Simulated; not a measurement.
# Bi6Ba8, a composed functional: a self-consistent calculation at fixed positions

Program: an electronic-structure code (development build), plane waves with its own PAW datasets. The cell matches entry 4344123 of the Crystallography Open Database, at 1.017 times its volume per atom.

## Input

Lengths are in Å, energies in eV and positions fractional. Keys for the starting density, mixing and convergence are left out.

```yaml
crystal:
  lattice:
    - [-5.30409555, 5.30409555, 5.30409555]
    - [5.30409555, -5.30409555, 5.30409555]
    - [5.30409555, 5.30409555, -5.30409555]
  atoms:
    - { symbol: Bi, position: [0.25, 0.625, 0.375] }
    - { symbol: Bi, position: [0.375, 0.25, 0.625] }
    - { symbol: Bi, position: [0.75, 0.875, 0.125] }
    - { symbol: Bi, position: [0.125, 0.75, 0.875] }
    - { symbol: Bi, position: [0.625, 0.375, 0.25] }
    - { symbol: Bi, position: [0.875, 0.125, 0.75] }
    - { symbol: Ba, position: [0.146, 0.146, 0.146] }
    - { symbol: Ba, position: [0.854, 0.5, 0.0] }
    - { symbol: Ba, position: [0.5, 0.0, 0.354] }
    - { symbol: Ba, position: [0.0, 0.854, 0.5] }
    - { symbol: Ba, position: [0.354, 0.5, 0.0] }
    - { symbol: Ba, position: [0.646, 0.646, 0.646] }
    - { symbol: Ba, position: [0.0, 0.354, 0.5] }
    - { symbol: Ba, position: [0.5, 0.0, 0.854] }
kpoints:
  mp_grid: { grid: [3, 3, 3], shift: [0.5, 0.5, 0.5] }
magnetization:
  spin_polarized: false
scf:
  occupations: { method: fermi_dirac }
  lower_state_search: "off"
hamiltonian:
  pseudopotentials: { kind: paw }
  xc:
    exchange: { pbe: { weight: 1.0, kappa: 1.126, mu: 0.2078 } }
    correlation: lda
basis:
  ecutwfc: 420
```

## Result

- Free energy: -122966.4207 eV per cell, -8783.3158 eV per atom (its zero depends on the PAW datasets)
- Energy extrapolated to zero smearing: -122966.2388 eV per cell
- Valence electrons: 170
- k-points at the start of the run: 4
- Spin: not polarised

Electrons near each atom are the smooth valence density's integral over a sphere (radii in Å: Bi 1.40, Ba 1.40). The spheres may overlap, only waves up to 11 Å⁻¹ are summed, and the values aren't ionic charges.

| Atom | Electrons |
|---|---|
| Bi 1 | 13.01 |
| Bi 2 | 13.01 |
| Bi 3 | 13.01 |
| Bi 4 | 13.01 |
| Bi 5 | 13.01 |
| Bi 6 | 13.01 |
| Ba 7 | 7.38 |
| Ba 8 | 7.38 |
| Ba 9 | 7.38 |
| Ba 10 | 7.38 |
| Ba 11 | 7.38 |
| Ba 12 | 7.38 |
| Ba 13 | 7.38 |
| Ba 14 | 7.38 |

Long-wave Fourier components of the smooth valence density, as its integral over the cell times exp(-iG·r), in electrons:

| h k l | d, Å | Re | Im |
|---|---|---|---|
| 0 1 1 | 4.331 | 7.69 | 20.1 |
| 0 1 -2 | 4.331 | 7.69 | 20.1 |
| 1 0 -2 | 4.331 | -7.69 | -20.1 |
| 1 1 -2 | 4.331 | -7.69 | -20.1 |
| 1 -2 0 | 4.331 | 7.69 | 20.1 |
| 1 -2 1 | 4.331 | -7.69 | -20.1 |
| 2 0 -1 | 4.331 | 7.69 | -20.1 |
| 2 -1 0 | 4.331 | -7.69 | 20.1 |
| 2 -1 -1 | 4.331 | -7.69 | 20.1 |
| 0 2 -1 | 4.331 | -7.69 | 20.1 |
| 1 0 1 | 4.331 | 7.69 | 20.1 |
| 1 1 0 | 4.331 | 7.69 | 20.1 |
| 2 0 -2 | 3.751 | -5.39 | 0.00 |
| 2 -2 0 | 3.751 | -5.39 | 0.00 |

This state isn't known to be the ground state.
